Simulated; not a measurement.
# Al12Sr3, r2SCAN: a self-consistent calculation at fixed positions

Program: an electronic-structure code (development build), plane waves with its own PAW datasets. The cell is a slab in vacuum. It was generated, and needn't be a real material.

## Input

Lengths are in Å, energies in eV and positions fractional. Keys for the starting density, mixing and convergence are left out.

```yaml
crystal:
  lattice:
    - [6.486797, 0.0, 0.0]
    - [1.541117, 4.090138, 0.0]
    - [0.0, 0.0, 28.33996212]
  atoms:
    - { symbol: Al, position: [0.500568, 0.714712, 0.29992983] }
    - { symbol: Al, position: [0.800976, 0.602933, 0.44527343] }
    - { symbol: Al, position: [0.042231, 0.43751, 0.57615253] }
    - { symbol: Al, position: [0.663962, 0.111316, 0.35943687] }
    - { symbol: Al, position: [0.993764, 0.95839, 0.50610055] }
    - { symbol: Al, position: [0.243981, 0.829028, 0.65559562] }
    - { symbol: Al, position: [0.29777, 0.4066, 0.31385417] }
    - { symbol: Al, position: [0.547527, 0.256435, 0.45481582] }
    - { symbol: Al, position: [0.851837, 0.094721, 0.61191741] }
    - { symbol: Al, position: [0.917843, 0.581608, 0.34588001] }
    - { symbol: Al, position: [0.187367, 0.471156, 0.49922829] }
    - { symbol: Al, position: [0.507091, 0.257909, 0.63123124] }
    - { symbol: Sr, position: [0.226735, 0.992206, 0.4025842] }
    - { symbol: Sr, position: [0.585836, 0.660243, 0.53376014] }
    - { symbol: Sr, position: [0.829335, 0.633181, 0.70007017] }
kpoints:
  mp_grid: { grid: [3, 5, 1], shift: [0.5, 0.5, 0.0] }
magnetization:
  spin_polarized: false
scf:
  occupations: { method: fermi_dirac, width: 0.0666 }
  lower_state_search: "off"
hamiltonian:
  pseudopotentials: { kind: paw }
  xc: r2scan
efield:
  axis: 3
  dipole_correction: true
  amplitude: 0.109
basis:
  ecutwfc: 500
```

## Result

- Free energy: -17144.8440 eV per cell, -1142.9896 eV per atom (its zero depends on the PAW datasets)
- Energy extrapolated to zero smearing: -17144.7969 eV per cell
- Valence electrons: 66
- k-points at the start of the run: 8
- Spin: not polarised

Electrons near each atom are the smooth valence density's integral over a sphere (radii in Å: Al 1.40, Sr 1.40). The spheres may overlap, only waves up to 11 Å⁻¹ are summed, and the values aren't ionic charges.

| Atom | Electrons |
|---|---|
| Al 1 | 2.02 |
| Al 2 | 2.06 |
| Al 3 | 2.10 |
| Al 4 | 2.08 |
| Al 5 | 2.24 |
| Al 6 | 1.87 |
| Al 7 | 2.23 |
| Al 8 | 2.18 |
| Al 9 | 2.34 |
| Al 10 | 2.14 |
| Al 11 | 2.51 |
| Al 12 | 2.15 |
| Sr 13 | 8.10 |
| Sr 14 | 8.16 |
| Sr 15 | 7.97 |

Long-wave Fourier components of the smooth valence density, as its integral over the cell times exp(-iG·r), in electrons:

| h k l | d, Å | Re | Im |
|---|---|---|---|
| 0 0 1 | 28.340 | -46.5 | 1.68 |
| 0 0 2 | 14.170 | 9.44 | 0.99 |
| 0 0 3 | 9.447 | 9.09 | -4.89 |
| 0 0 4 | 7.085 | -2.52 | 3.39 |
| 1 0 0 | 6.070 | -1.12 | 3.66 |
| 1 0 1 | 5.936 | -7.41 | 2.85 |
| 1 0 -1 | 5.936 | 11.8 | -4.74 |
| 0 0 5 | 5.668 | -7.09 | 4.07 |
| 1 0 2 | 5.580 | 5.40 | -3.48 |
| 1 0 -2 | 5.580 | -13.5 | -1.83 |
| 1 0 3 | 5.107 | 1.44 | -4.95 |
| 1 0 -3 | 5.107 | 7.18 | 5.65 |
| 0 0 6 | 4.723 | 4.18 | -10.5 |
| 1 0 4 | 4.610 | -2.53 | 12.9 |

This state isn't known to be the ground state.
